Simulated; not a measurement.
# B2Ru3Tm, a composed functional +U: a self-consistent calculation at fixed positions

Program: an electronic-structure code (development build), plane waves with its own PAW datasets. The cell is a known structure type with other elements put in, at an estimated volume. It was generated, and needn't be a real material.

## Input

Lengths are in Å, energies in eV and positions fractional. Keys for the starting density, mixing and convergence are left out.

```yaml
crystal:
  lattice:
    - [2.75624269, 4.77394948, 0.0]
    - [-2.75624269, 4.77394948, 0.0]
    - [0.0, 0.0, 2.9563835]
  atoms:
    - { symbol: B, position: [0.3333, 0.3334, 0.0] }
    - { symbol: B, position: [0.6666, 0.6667, 0.0] }
    - { symbol: Ru, position: [0.5, 0.5, 0.5] }
    - { symbol: Ru, position: [0.5, 0.0, 0.5] }
    - { symbol: Ru, position: [0.0, 0.5, 0.5] }
    - { symbol: Tm, position: [0.0, 0.0, 0.0] }
kpoints:
  mp_grid: { grid: [4, 4, 6], shift: [0.0, 0.0, 0.0] }
magnetization:
  spin_polarized: false
scf:
  occupations: { method: fermi_dirac }
hamiltonian:
  pseudopotentials: { kind: paw }
  xc: { exchange: r2scan, correlation: pbe }
  hubbard:
    projectors: all-electron-ortho-atomic
    sites: [{ species: Tm, l: f, u_eff: 2.02 }]
basis:
  ecutwfc: 500
```

## Result

- Free energy: -30904.9626 eV per cell, -5150.8271 eV per atom (its zero depends on the PAW datasets)
- Energy extrapolated to zero smearing: -30904.8632 eV per cell
- Valence electrons: 77
- k-points at the start of the run: 52 (the crystal's symmetry wasn't imposed)
- Spin: not polarised

Electrons near each atom are the smooth valence density's integral over a sphere (radii in Å: B 1.15, Ru 1.40, Tm 1.40). The spheres may overlap, only waves up to 11 Å⁻¹ are summed, and the values aren't ionic charges.

| Atom | Electrons |
|---|---|
| B 1 | 3.23 |
| B 2 | 3.23 |
| Ru 3 | 15.58 |
| Ru 4 | 15.58 |
| Ru 5 | 15.58 |
| Tm 6 | 20.93 |

Eigenvalues of the Hubbard occupation matrices (for one spin):

- Tm 6 4f: 0.27 0.99 0.99 0.99 1.00 1.00 1.00

Long-wave Fourier components of the smooth valence density, as its integral over the cell times exp(-iG·r), in electrons:

| h k l | d, Å | Re | Im |
|---|---|---|---|
| 0 1 0 | 4.774 | 4.11 | 0.00 |
| 1 0 0 | 4.774 | 4.11 | 0.00 |
| 1 1 0 | 4.774 | 4.11 | 0.00 |
| 0 0 1 | 2.956 | -10.2 | 0.00 |
| 1 -1 0 | 2.756 | 8.25 | 0.00 |
| 1 2 0 | 2.756 | 8.25 | 0.00 |
| 2 1 0 | 2.756 | 8.25 | 0.00 |
| 0 1 1 | 2.514 | 21.0 | 0.00 |
| 0 1 -1 | 2.514 | 21.0 | 0.00 |
| 1 0 1 | 2.514 | 21.0 | 0.00 |
| 1 0 -1 | 2.514 | 21.0 | 0.00 |
| 1 1 1 | 2.514 | 21.0 | 0.00 |
| 1 1 -1 | 2.514 | 21.0 | 0.00 |
| 0 2 0 | 2.387 | 35.0 | 0.00 |

This state isn't known to be the ground state.
